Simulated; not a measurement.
# Cl6Cs2Ag2, r2SCAN: a self-consistent calculation at fixed positions

Program: an electronic-structure code (development build), plane waves with its own PAW datasets. The cell matches entry 1509779 of the Crystallography Open Database, at 1.048 times its volume per atom.

## Input

Lengths are in Å, energies in eV and positions fractional. Keys for the starting density, mixing and convergence are left out.

```yaml
crystal:
  lattice:
    - [0.0, 7.336846, 0.0]
    - [7.336846, 0.0, 0.0]
    - [3.668423, 3.668423, -5.497835]
  atoms:
    - { symbol: Cl, position: [0.2164, 0.2164, 0.0] }
    - { symbol: Cl, position: [0.2164, 0.7836, 0.0] }
    - { symbol: Cl, position: [0.7836, 0.7836, 0.0] }
    - { symbol: Cl, position: [0.7836, 0.2164, 0.0] }
    - { symbol: Cs, position: [0.75, 0.25, 0.5] }
    - { symbol: Cs, position: [0.25, 0.75, 0.5] }
    - { symbol: Ag, position: [0.5, 0.5, 0.0] }
    - { symbol: Ag, position: [0.0, 0.0, 0.0] }
    - { symbol: Cl, position: [0.2904, 0.2904, 0.4192] }
    - { symbol: Cl, position: [0.7096, 0.7096, 0.5808] }
kpoints:
  mp_grid: { grid: [3, 3, 4], shift: [0.0, 0.0, 0.5] }
magnetization:
  spin_polarized: false
scf:
  occupations: { method: fermi_dirac, width: 0.022 }
  lower_state_search: "off"
hamiltonian:
  pseudopotentials: { kind: paw }
  xc: r2scan
basis:
  ecutwfc: 500
```

## Result

- Free energy: -33093.7187 eV per cell, -3309.3719 eV per atom (its zero depends on the PAW datasets)
- Energy extrapolated to zero smearing: -33093.7187 eV per cell
- Valence electrons: 98
- k-points at the start of the run: 12
- Spin: not polarised

Electrons near each atom are the smooth valence density's integral over a sphere (radii in Å: Cl 1.28, Cs 1.40, Ag 1.40). The spheres may overlap, only waves up to 11 Å⁻¹ are summed, and the values aren't ionic charges.

| Atom | Electrons |
|---|---|
| Cl 1 | 6.26 |
| Cl 2 | 6.26 |
| Cl 3 | 6.26 |
| Cl 4 | 6.26 |
| Cs 5 | 6.67 |
| Cs 6 | 6.67 |
| Ag 7 | 18.07 |
| Ag 8 | 18.45 |
| Cl 9 | 6.27 |
| Cl 10 | 6.27 |

Long-wave Fourier components of the smooth valence density, as its integral over the cell times exp(-iG·r), in electrons:

| h k l | d, Å | Re | Im |
|---|---|---|---|
| 0 1 0 | 6.103 | 1.90 | 0.00 |
| 0 1 1 | 6.103 | 1.90 | 0.00 |
| 1 0 0 | 6.103 | 1.90 | 0.00 |
| 1 0 1 | 6.103 | 1.90 | 0.00 |
| 0 0 1 | 5.498 | 33.4 | 0.00 |
| 1 1 1 | 5.188 | 32.8 | 0.00 |
| 1 -1 0 | 5.188 | 32.8 | 0.00 |
| 1 1 0 | 3.773 | 30.1 | 0.00 |
| 1 1 2 | 3.773 | 30.1 | 0.00 |
| 1 -1 1 | 3.773 | 30.1 | 0.00 |
| 1 -1 -1 | 3.773 | 30.1 | 0.00 |
| 0 2 1 | 3.668 | 29.4 | 0.00 |
| 2 0 1 | 3.668 | 29.4 | 0.00 |
| 0 1 2 | 3.279 | 8.72 | 0.00 |

This state isn't known to be the ground state.
